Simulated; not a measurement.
# Ba4Cu2Co2O12, PBE +U: a self-consistent calculation at fixed positions

Program: an electronic-structure code (development build), plane waves with its own PAW datasets. The cell is a known structure type with other elements put in, at an estimated volume. It was generated, and needn't be a real material.

## Input

Lengths are in Å, energies in eV and positions fractional. Keys for the starting density, mixing and convergence are left out.

```yaml
crystal:
  lattice:
    - [0.0, 5.61354927, 0.0]
    - [5.61354927, 0.0, 0.0]
    - [5.61354927, 5.61354927, -8.02461045]
  atoms:
    - { symbol: Ba, position: [0.75, 0.25, 0.25] }
    - { symbol: Ba, position: [0.75, 0.25, 0.75] }
    - { symbol: Ba, position: [0.25, 0.75, 0.25] }
    - { symbol: Ba, position: [0.25, 0.75, 0.75] }
    - { symbol: Cu, position: [0.0, 0.0, 0.0] }
    - { symbol: Cu, position: [0.0, 0.0, 0.5] }
    - { symbol: Co, position: [0.5, 0.5, 0.0] }
    - { symbol: Co, position: [0.5, 0.5, 0.5] }
    - { symbol: O, position: [0.26114, 0.26114, 0.23886] }
    - { symbol: O, position: [0.26114, 0.26114, 0.73886] }
    - { symbol: O, position: [0.73886, 0.73886, 0.26114] }
    - { symbol: O, position: [0.73886, 0.73886, 0.76114] }
    - { symbol: O, position: [0.29333, 0.22558, 0.0] }
    - { symbol: O, position: [0.29333, 0.22558, 0.5] }
    - { symbol: O, position: [0.22558, 0.70667, 0.0] }
    - { symbol: O, position: [0.22558, 0.70667, 0.5] }
    - { symbol: O, position: [0.70667, 0.77442, 0.0] }
    - { symbol: O, position: [0.70667, 0.77442, 0.5] }
    - { symbol: O, position: [0.77442, 0.29333, 0.0] }
    - { symbol: O, position: [0.77442, 0.29333, 0.5] }
kpoints:
  mp_grid: { grid: [4, 4, 3], shift: [0.0, 0.0, 0.0] }
magnetization:
  spin_polarized: true
scf:
  occupations: { method: fermi_dirac }
hamiltonian:
  pseudopotentials: { kind: paw }
  xc: pbe
  hubbard:
    projectors: atomic
    sites:
      - { species: Co, l: d, u_eff: 1.37 }
      - { species: Cu, l: d, u_eff: 3.12 }
basis:
  ecutwfc: 420
```

## Result

- Free energy: -54105.9967 eV per cell, -2705.2998 eV per atom (its zero depends on the PAW datasets)
- Energy extrapolated to zero smearing: -54105.7911 eV per cell
- Valence electrons: 184
- k-points at the start of the run: 26
- Spin: collinear
- Total spin moment of the cell: about 6.7 μB

Electrons near each atom are the smooth valence density's integral over a sphere (radii in Å: Ba 1.40, Cu 1.40, Co 1.39, O 0.95). The spheres may overlap, only waves up to 11 Å⁻¹ are summed, and the values aren't ionic charges. The spin moments are the program's own, from other spheres that don't overlap.

| Atom | Electrons | Spin moment, μB |
|---|---|---|
| Ba 1 | 7.43 | 0.03 |
| Ba 2 | 7.43 | 0.03 |
| Ba 3 | 7.43 | 0.03 |
| Ba 4 | 7.43 | 0.03 |
| Cu 5 | 18.68 | 0.07 |
| Cu 6 | 18.68 | 0.07 |
| Co 7 | 17.51 | 1.74 |
| Co 8 | 17.51 | 1.74 |
| O 9 | 5.58 | 0.22 |
| O 10 | 5.58 | 0.22 |
| O 11 | 5.58 | 0.22 |
| O 12 | 5.58 | 0.22 |
| O 13 | 5.57 | 0.20 |
| O 14 | 5.57 | 0.20 |
| O 15 | 5.57 | 0.20 |
| O 16 | 5.57 | 0.20 |
| O 17 | 5.57 | 0.20 |
| O 18 | 5.57 | 0.20 |
| O 19 | 5.57 | 0.20 |
| O 20 | 5.57 | 0.20 |

Long-wave Fourier components of the smooth valence density, as its integral over the cell times exp(-iG·r), in electrons:

| h k l | d, Å | Re | Im |
|---|---|---|---|
| 0 1 0 | 4.600 | 0.27 | 0.00 |
| 0 1 2 | 4.600 | 0.27 | 0.00 |
| 1 0 0 | 4.600 | 0.27 | 0.00 |
| 1 0 2 | 4.600 | 0.27 | 0.00 |
| 0 0 2 | 4.012 | 59.2 | 0.00 |
| 1 1 2 | 3.969 | 57.3 | 0.00 |
| 1 -1 0 | 3.969 | 57.3 | 0.00 |
| 1 1 0 | 2.822 | 45.7 | 0.00 |
| 1 1 4 | 2.822 | 45.7 | 0.00 |
| 1 -1 2 | 2.822 | 45.7 | 0.00 |
| 1 -1 -2 | 2.822 | 45.7 | 0.00 |
| 0 2 2 | 2.807 | 50.1 | 0.00 |
| 2 0 2 | 2.807 | 50.1 | 0.00 |
| 0 1 4 | 2.415 | 5.50 | 0.00 |

This state isn't known to be the ground state.
